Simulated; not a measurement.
# Zr2I6, r2SCAN: a self-consistent calculation at fixed positions

Program: an electronic-structure code (development build), plane waves with its own PAW datasets. The cell is disordered. It was generated, and needn't be a real material.

## Input

Lengths are in Å, energies in eV and positions fractional. Keys for the starting density, mixing and convergence are left out.

```yaml
crystal:
  lattice:
    - [7.568328, 1.410784, -0.658421]
    - [0.541659, 6.810466, 0.401929]
    - [-2.049621, 0.480223, 6.995164]
  atoms:
    - { symbol: Zr, position: [0.255544, 0.23889, 0.24144] }
    - { symbol: Zr, position: [0.788018, 0.242775, 0.333555] }
    - { symbol: I, position: [0.823679, 0.185508, 0.85] }
    - { symbol: I, position: [0.41809, 0.680768, 0.357358] }
    - { symbol: I, position: [0.285881, 0.613009, 0.870949] }
    - { symbol: I, position: [0.987989, 0.676979, 0.386839] }
    - { symbol: I, position: [0.801817, 0.708845, 0.747153] }
    - { symbol: I, position: [0.552712, 0.934106, 0.012374] }
kpoints:
  mp_grid: { grid: [3, 3, 3], shift: [0.5, 0.0, 0.0] }
magnetization:
  spin_polarized: false
scf:
  occupations: { method: fermi_dirac }
  lower_state_search: "off"
hamiltonian:
  pseudopotentials: { kind: paw }
  xc: r2scan
basis:
  ecutwfc: 500
```

## Result

- Free energy: -53553.1604 eV per cell, -6694.1450 eV per atom (its zero depends on the PAW datasets)
- Energy extrapolated to zero smearing: -53552.9770 eV per cell
- Valence electrons: 126
- k-points at the start of the run: 14
- Spin: not polarised

Electrons near each atom are the smooth valence density's integral over a sphere (radii in Å: Zr 1.40, I 1.40). The spheres may overlap, only waves up to 11 Å⁻¹ are summed, and the values aren't ionic charges.

| Atom | Electrons |
|---|---|
| Zr 1 | 9.52 |
| Zr 2 | 9.53 |
| I 3 | 14.99 |
| I 4 | 15.02 |
| I 5 | 15.00 |
| I 6 | 15.02 |
| I 7 | 15.02 |
| I 8 | 15.01 |

Long-wave Fourier components of the smooth valence density, as the integral over the cell of the density times exp(-iG·r), in electrons:

| h k l | d, Å | Re | Im |
|---|---|---|---|
| 1 0 0 | 6.899 | -2.22 | 11.5 |
| 0 0 1 | 6.711 | 8.94 | -2.87 |
| 0 1 0 | 6.477 | -7.47 | 24.1 |
| 1 0 -1 | 6.130 | 3.61 | -6.65 |
| 1 1 0 | 5.678 | 1.42 | 9.48 |
| 0 1 1 | 5.230 | 9.40 | -9.63 |
| 1 1 -1 | 4.657 | 2.41 | -2.61 |
| 1 -1 -1 | 4.272 | -5.07 | 19.0 |
| 0 1 -1 | 4.244 | 22.2 | -8.61 |
| 1 -1 0 | 4.129 | -18.2 | 24.6 |
| 1 0 1 | 4.089 | -31.3 | 7.41 |
| 1 1 1 | 4.071 | -9.49 | 4.07 |
| 2 0 -1 | 3.700 | -5.09 | 16.5 |
| 1 0 -2 | 3.612 | -13.3 | -12.1 |

This state isn't known to be the ground state.
